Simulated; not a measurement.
# Li2Se4, PBE: a self-consistent calculation at fixed positions

Program: an electronic-structure code (development build), plane waves with its own PAW datasets. The cell is a known structure type with other elements put in, at an estimated volume. It was generated, and needn't be a real material.

## Input

Lengths are in Å, energies in eV and positions fractional. Keys for the starting density, mixing and convergence are left out.

```yaml
crystal:
  lattice:
    - [0.0, 4.28851, 4.28851]
    - [4.28851, 0.0, 4.28851]
    - [4.28851, 4.28851, 0.0]
  atoms:
    - { symbol: Li, position: [0.0, 0.0, 0.0] }
    - { symbol: Li, position: [0.25, 0.25, 0.25] }
    - { symbol: Se, position: [0.625, 0.625, 0.625] }
    - { symbol: Se, position: [0.125, 0.625, 0.625] }
    - { symbol: Se, position: [0.625, 0.625, 0.125] }
    - { symbol: Se, position: [0.625, 0.125, 0.625] }
kpoints:
  mp_grid: { grid: [4, 4, 4], shift: [0.0, 0.0, 0.0] }
magnetization:
  spin_polarized: false
scf:
  occupations: { method: fermi_dirac, width: 0.0315 }
  lower_state_search: "off"
hamiltonian:
  pseudopotentials: { kind: paw }
  xc: pbe
basis:
  ecutwfc: 420
```

## Result

- Free energy: -22285.5460 eV per cell, -3714.2577 eV per atom (its zero depends on the PAW datasets)
- Energy extrapolated to zero smearing: -22285.5322 eV per cell
- Valence electrons: 70
- k-points at the start of the run: 8
- Spin: not polarised

Electrons near each atom are the smooth valence density's integral over a sphere (radii in Å: Li 1.40, Se 1.40). The spheres may overlap, only waves up to 11 Å⁻¹ are summed, and the values aren't ionic charges.

| Atom | Electrons |
|---|---|
| Li 1 | 2.19 |
| Li 2 | 2.19 |
| Se 3 | 14.72 |
| Se 4 | 14.72 |
| Se 5 | 14.72 |
| Se 6 | 14.72 |

Long-wave Fourier components of the smooth valence density, as its integral over the cell times exp(-iG·r), in electrons:

| h k l | d, Å | Re | Im |
|---|---|---|---|
| 0 0 1 | 4.952 | -17.2 | 17.2 |
| 0 1 0 | 4.952 | -17.2 | 17.2 |
| 1 0 0 | 4.952 | -17.2 | 17.2 |
| 1 1 1 | 4.952 | -17.2 | -17.2 |
| 0 1 -1 | 3.032 | 3.23 | 0.00 |
| 1 0 -1 | 3.032 | 3.23 | 0.00 |
| 1 1 2 | 3.032 | 3.23 | 0.00 |
| 1 2 1 | 3.032 | 3.23 | 0.00 |
| 1 -1 0 | 3.032 | 3.23 | 0.00 |
| 2 1 1 | 3.032 | 3.23 | 0.00 |
| 0 1 2 | 2.586 | 15.5 | 15.5 |
| 0 2 1 | 2.586 | 15.5 | 15.5 |
| 1 0 2 | 2.586 | 15.5 | 15.5 |
| 1 1 -1 | 2.586 | 15.5 | -15.5 |

This state isn't known to be the ground state.
